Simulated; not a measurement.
# Co2O2CaP2, PBEsol with spin-orbit coupling: a self-consistent calculation at fixed positions

Program: an electronic-structure code (development build), plane waves with its own PAW datasets. The cell is a known structure type with other elements put in, at an estimated volume. It was generated, and needn't be a real material.

## Input

Lengths are in Å, energies in eV and positions fractional. Keys for the starting density, mixing and convergence are left out.

```yaml
crystal:
  lattice:
    - [2.545211, 4.408432, 0.0]
    - [-2.545211, 4.408432, 0.0]
    - [0.0, 0.0, 7.537361]
  atoms:
    - { symbol: Co, position: [0.6667, 0.6666, 0.7], spin: 3, spin_axis: [0.0, 0.0, 1.0] }
    - { symbol: Co, position: [0.3333, 0.3334, 0.3], spin: -3, spin_axis: [0.0, 0.0, 1.0] }
    - { symbol: O, position: [0.6667, 0.6666, 0.45] }
    - { symbol: O, position: [0.3333, 0.3334, 0.55] }
    - { symbol: Ca, position: [0.0, 0.0, 0.0] }
    - { symbol: P, position: [0.6667, 0.6666, 0.25] }
    - { symbol: P, position: [0.3333, 0.3334, 0.75] }
kpoints:
  mp_grid: { grid: [4, 4, 3], shift: [0.0, 0.0, 0.0] }
magnetization:
  noncollinear: true
  spin_orbit: true
scf:
  occupations: { method: fermi_dirac }
hamiltonian:
  pseudopotentials: { kind: paw_fr }
  xc: pbesol
basis:
  ecutwfc: 420
```

## Result

- Free energy: -14576.2044 eV per cell, -2082.3149 eV per atom (its zero depends on the PAW datasets)
- Energy extrapolated to zero smearing: -14576.0615 eV per cell
- Valence electrons: 66
- k-points at the start of the run: 26
- Spin: spinor wavefunctions
- Total spin moment of the cell: about (0.0, 0.0, 0.0) μB

Electrons near each atom are the smooth valence density's integral over a sphere (radii in Å: Co 1.39, O 0.95, Ca 1.40, P 1.39). The spheres may overlap, only waves up to 11 Å⁻¹ are summed, and the values aren't ionic charges. The spin moments are the program's own, under a smooth weight round each atom that overlaps its neighbours', so an atom can show some of a neighbour's spin and they needn't add up to the total.

| Atom | Electrons | Spin moment (x, y, z), μB |
|---|---|---|
| Co 1 | 16.14 | 0.00, 0.00, 1.98 |
| Co 2 | 16.14 | 0.00, 0.00, -1.98 |
| O 3 | 5.87 | 0.00, 0.00, 0.22 |
| O 4 | 5.87 | 0.00, 0.00, -0.22 |
| Ca 5 | 8.24 | 0.00, 0.00, 0.00 |
| P 6 | 5.58 | 0.00, 0.00, 0.04 |
| P 7 | 5.58 | 0.00, 0.00, -0.04 |

Long-wave Fourier components of the smooth valence density, as its integral over the cell times exp(-iG·r), in electrons:

| h k l | d, Å | Re | Im |
|---|---|---|---|
| 0 0 1 | 7.537 | -12.1 | 0.00 |
| 0 1 0 | 4.408 | -15.7 | 0.00 |
| 1 0 0 | 4.408 | -15.7 | 0.00 |
| 1 1 0 | 4.408 | -15.7 | 0.00 |
| 0 1 1 | 3.805 | -0.21 | 0.00 |
| 0 1 -1 | 3.805 | 31.2 | 0.00 |
| 1 1 1 | 3.805 | 31.2 | 0.00 |
| 1 1 -1 | 3.805 | -0.22 | 0.00 |
| 1 0 1 | 3.805 | -0.22 | 0.00 |
| 1 0 -1 | 3.805 | 31.2 | 0.00 |
| 0 0 2 | 3.769 | -12.9 | 0.00 |
| 0 1 2 | 2.865 | 21.4 | 0.00 |
| 0 1 -2 | 2.865 | 5.17 | 0.00 |
| 1 1 2 | 2.865 | 5.15 | 0.00 |

This state isn't known to be the ground state.
